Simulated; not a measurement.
# Pt10Sn4P2, PBE: a self-consistent calculation at fixed positions

Program: an electronic-structure code (development build), plane waves with its own PAW datasets. The cell is disordered. It was generated, and needn't be a real material.

## Input

Lengths are in Å, energies in eV and positions fractional. Keys for the starting density, mixing and convergence are left out.

```yaml
crystal:
  lattice:
    - [6.950321, -0.063131, -0.634378]
    - [0.64369, 6.732016, -1.980921]
    - [0.605841, 1.020874, 5.752229]
  atoms:
    - { symbol: Pt, position: [0.823984, 0.515631, 0.085441] }
    - { symbol: Pt, position: [0.517258, 0.337149, 0.143394] }
    - { symbol: Pt, position: [0.563603, 0.826395, 0.152111] }
    - { symbol: Pt, position: [0.208995, 0.924373, 0.691964] }
    - { symbol: Sn, position: [0.18291, 0.921869, 0.146953] }
    - { symbol: Sn, position: [0.349593, 0.602212, 0.891276] }
    - { symbol: Pt, position: [0.566081, 0.75652, 0.59201] }
    - { symbol: Pt, position: [0.167238, 0.292124, 0.957881] }
    - { symbol: P, position: [0.611153, 0.362687, 0.706716] }
    - { symbol: P, position: [0.501467, 0.054764, 0.861747] }
    - { symbol: Pt, position: [0.887982, 0.818051, 0.375033] }
    - { symbol: Pt, position: [0.060296, 0.234665, 0.434729] }
    - { symbol: Pt, position: [0.439147, 0.119729, 0.463442] }
    - { symbol: Pt, position: [0.842469, 0.074703, 0.742341] }
    - { symbol: Sn, position: [0.202221, 0.558799, 0.31534] }
    - { symbol: Sn, position: [0.996445, 0.611297, 0.714785] }
kpoints:
  mp_grid: { grid: [3, 3, 3], shift: [0.5, 0.5, 0.5] }
magnetization:
  spin_polarized: false
scf:
  occupations: { method: fermi_dirac }
  lower_state_search: "off"
hamiltonian:
  pseudopotentials: { kind: paw }
  xc: pbe
basis:
  ecutwfc: 420
```

## Result

- Free energy: -150835.7412 eV per cell, -9427.2338 eV per atom (its zero depends on the PAW datasets)
- Energy extrapolated to zero smearing: -150835.5930 eV per cell
- Valence electrons: 246
- k-points at the start of the run: 14
- Spin: not polarised

Electrons near each atom are the smooth valence density's integral over a sphere (radii in Å: Pt 1.40, Sn 1.40, P 1.39). The spheres may overlap, only waves up to 11 Å⁻¹ are summed, and the values aren't ionic charges.

| Atom | Electrons |
|---|---|
| Pt 1 | 16.99 |
| Pt 2 | 17.12 |
| Pt 3 | 17.16 |
| Pt 4 | 17.23 |
| Sn 5 | 12.51 |
| Sn 6 | 12.74 |
| Pt 7 | 17.05 |
| Pt 8 | 17.03 |
| P 9 | 4.53 |
| P 10 | 4.96 |
| Pt 11 | 17.18 |
| Pt 12 | 16.93 |
| Pt 13 | 17.13 |
| Pt 14 | 16.97 |
| Sn 15 | 12.53 |
| Sn 16 | 12.43 |

Long-wave Fourier components of the smooth valence density, as its integral over the cell times exp(-iG·r), in electrons:

| h k l | d, Å | Re | Im |
|---|---|---|---|
| 0 1 0 | 6.969 | 9.57 | 11.4 |
| 1 0 0 | 6.937 | 1.50 | -18.7 |
| 0 0 1 | 5.843 | -2.38 | -5.85 |
| 1 1 0 | 5.210 | -19.0 | -9.38 |
| 0 1 -1 | 4.720 | -29.9 | -21.4 |
| 1 -1 0 | 4.667 | 8.67 | 2.55 |
| 1 0 1 | 4.521 | -6.18 | 7.02 |
| 1 0 -1 | 4.419 | -11.5 | -12.7 |
| 0 1 1 | 4.269 | -31.0 | 4.88 |
| 1 1 -1 | 4.007 | 5.07 | -24.4 |
| 1 -1 1 | 3.805 | -16.2 | -12.2 |
| 1 1 1 | 3.780 | 16.4 | 11.4 |
| 1 -1 -1 | 3.506 | 12.1 | 6.55 |
| 0 2 0 | 3.485 | -11.1 | 5.03 |

This state isn't known to be the ground state.
